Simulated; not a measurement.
# Cs2SbAgCl6, r2SCAN: a self-consistent calculation at fixed positions

Program: an electronic-structure code (development build), plane waves with its own PAW datasets. The cell is a slab in vacuum. It was generated, and needn't be a real material.

## Input

Lengths are in Å, energies in eV and positions fractional. Keys for the starting density, mixing and convergence are left out.

```yaml
crystal:
  lattice:
    - [7.751792, 0.0, 0.0]
    - [3.829258, 6.454493, 0.0]
    - [0.0, 0.0, 15.846397]
  atoms:
    - { symbol: Cs, position: [0.29869, 0.290092, 0.045769] }
    - { symbol: Cs, position: [0.973602, 0.951891, 0.242113] }
    - { symbol: Sb, position: [0.305353, 0.283343, 0.341737] }
    - { symbol: Ag, position: [0.642762, 0.615868, 0.143996] }
    - { symbol: Cl, position: [0.798521, 0.287789, 0.0486] }
    - { symbol: Cl, position: [0.289648, 0.799353, 0.045298] }
    - { symbol: Cl, position: [0.469076, 0.953248, 0.244149] }
    - { symbol: Cl, position: [0.974329, 0.453162, 0.243397] }
    - { symbol: Cl, position: [0.467641, 0.44725, 0.250381] }
    - { symbol: Cl, position: [0.796063, 0.790589, 0.04802] }
kpoints:
  mp_grid: { grid: [3, 3, 1], shift: [0.0, 0.5, 0.0] }
magnetization:
  spin_polarized: false
scf:
  occupations: { method: gaussian, width: 0.032 }
  lower_state_search: "off"
hamiltonian:
  pseudopotentials: { kind: paw }
  xc: r2scan
basis:
  ecutwfc: 500
```

## Result

- Free energy: -31986.7804 eV per cell, -3198.6780 eV per atom (its zero depends on the PAW datasets)
- Energy extrapolated to zero smearing: -31986.7804 eV per cell
- Valence electrons: 94
- k-points at the start of the run: 5
- Spin: not polarised

Electrons near each atom are the smooth valence density's integral over a sphere (radii in Å: Cs 1.40, Sb 1.40, Ag 1.40, Cl 1.28). The spheres may overlap, only waves up to 11 Å⁻¹ are summed, and the values aren't ionic charges.

| Atom | Electrons |
|---|---|
| Cs 1 | 6.67 |
| Cs 2 | 6.66 |
| Sb 3 | 12.76 |
| Ag 4 | 17.80 |
| Cl 5 | 6.13 |
| Cl 6 | 6.12 |
| Cl 7 | 6.14 |
| Cl 8 | 6.13 |
| Cl 9 | 6.13 |
| Cl 10 | 6.13 |

Long-wave Fourier components of the smooth valence density, as its integral over the cell times exp(-iG·r), in electrons:

| h k l | d, Å | Re | Im |
|---|---|---|---|
| 0 0 1 | 15.846 | 32.9 | -64.3 |
| 0 0 2 | 7.923 | -13.7 | -21.6 |
| 1 0 0 | 6.667 | -14.3 | 0.43 |
| 1 1 0 | 6.624 | -11.9 | -9.46 |
| 0 1 0 | 6.455 | -14.4 | -1.66 |
| 1 0 1 | 6.145 | -3.55 | 25.3 |
| 1 0 -1 | 6.145 | -3.79 | 2.99 |
| 1 1 1 | 6.112 | -2.14 | -4.39 |
| 1 1 -1 | 6.112 | 11.9 | -23.4 |
| 0 1 1 | 5.978 | -7.36 | 24.7 |
| 0 1 -1 | 5.978 | -3.91 | 1.84 |
| 0 0 3 | 5.282 | 9.81 | -3.93 |
| 1 0 2 | 5.101 | 26.3 | 6.66 |
| 1 0 -2 | 5.101 | -18.9 | -3.65 |

This state isn't known to be the ground state.
